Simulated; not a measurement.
# Pt4Sb4Se4, r2SCAN: a self-consistent calculation at fixed positions

Program: an electronic-structure code (development build), plane waves with its own PAW datasets. The cell is a known structure type with other elements put in, then strained and with its atoms displaced. It was generated, and needn't be a real material.

## Input

Lengths are in Å, energies in eV and positions fractional. Keys for the starting density, mixing and convergence are left out.

```yaml
crystal:
  lattice:
    - [6.270035, 8.7e-05, 0.051567]
    - [8.7e-05, 6.389758, 0.004093]
    - [0.051567, 0.004093, 6.455252]
  atoms:
    - { symbol: Pt, position: [0.266839, 0.746019, 0.233699] }
    - { symbol: Pt, position: [0.245848, 0.239183, 0.726441] }
    - { symbol: Pt, position: [0.731462, 0.737002, 0.754852] }
    - { symbol: Pt, position: [0.730758, 0.245963, 0.244476] }
    - { symbol: Sb, position: [0.132314, 0.112785, 0.151011] }
    - { symbol: Sb, position: [0.365813, 0.856997, 0.622007] }
    - { symbol: Sb, position: [0.628885, 0.383039, 0.870013] }
    - { symbol: Sb, position: [0.874238, 0.615182, 0.364309] }
    - { symbol: Se, position: [0.644686, 0.868704, 0.124976] }
    - { symbol: Se, position: [0.882337, 0.12032, 0.607276] }
    - { symbol: Se, position: [0.102769, 0.627664, 0.84796] }
    - { symbol: Se, position: [0.341293, 0.379145, 0.380296] }
kpoints:
  mp_grid: { grid: [3, 3, 3], shift: [0.0, 0.0, 0.0] }
magnetization:
  spin_polarized: false
scf:
  occupations: { method: fermi_dirac, width: 0.0255 }
  lower_state_search: "off"
hamiltonian:
  pseudopotentials: { kind: paw }
  xc: r2scan
basis:
  ecutwfc: 500
```

## Result

- Free energy: -98060.6035 eV per cell, -8171.7170 eV per atom (its zero depends on the PAW datasets)
- Energy extrapolated to zero smearing: -98060.5977 eV per cell
- Valence electrons: 196
- k-points at the start of the run: 14
- Spin: not polarised

Electrons near each atom are the smooth valence density's integral over a sphere (radii in Å: Pt 1.40, Sb 1.40, Se 1.40). The spheres may overlap, only waves up to 11 Å⁻¹ are summed, and the values aren't ionic charges.

| Atom | Electrons |
|---|---|
| Pt 1 | 17.12 |
| Pt 2 | 17.08 |
| Pt 3 | 17.22 |
| Pt 4 | 17.08 |
| Sb 5 | 13.11 |
| Sb 6 | 13.17 |
| Sb 7 | 13.15 |
| Sb 8 | 13.10 |
| Se 9 | 15.13 |
| Se 10 | 15.04 |
| Se 11 | 15.10 |
| Se 12 | 15.18 |

Long-wave Fourier components of the smooth valence density, as the integral over the cell of the density times exp(-iG·r), in electrons:

| h k l | d, Å | Re | Im |
|---|---|---|---|
| 0 0 1 | 6.455 | -4.41 | -1.19 |
| 0 1 0 | 6.390 | -1.82 | 2.68 |
| 1 0 0 | 6.269 | 0.76 | -0.49 |
| 0 1 1 | 4.544 | -2.51 | 5.13 |
| 0 1 -1 | 4.538 | 2.68 | 11.8 |
| 1 0 1 | 4.534 | -3.21 | 10.9 |
| 1 1 0 | 4.475 | -1.54 | -0.61 |
| 1 -1 0 | 4.475 | 2.63 | 3.96 |
| 1 0 -1 | 4.461 | -2.91 | 3.13 |
| 1 1 1 | 3.699 | 0.97 | -17.5 |
| 1 -1 1 | 3.696 | -1.01 | 12.0 |
| 1 -1 -1 | 3.659 | -7.55 | -22.5 |
| 1 1 -1 | 3.656 | -3.85 | 18.1 |
| 0 0 2 | 3.227 | -50.6 | -5.85 |

This state isn't known to be the ground state.
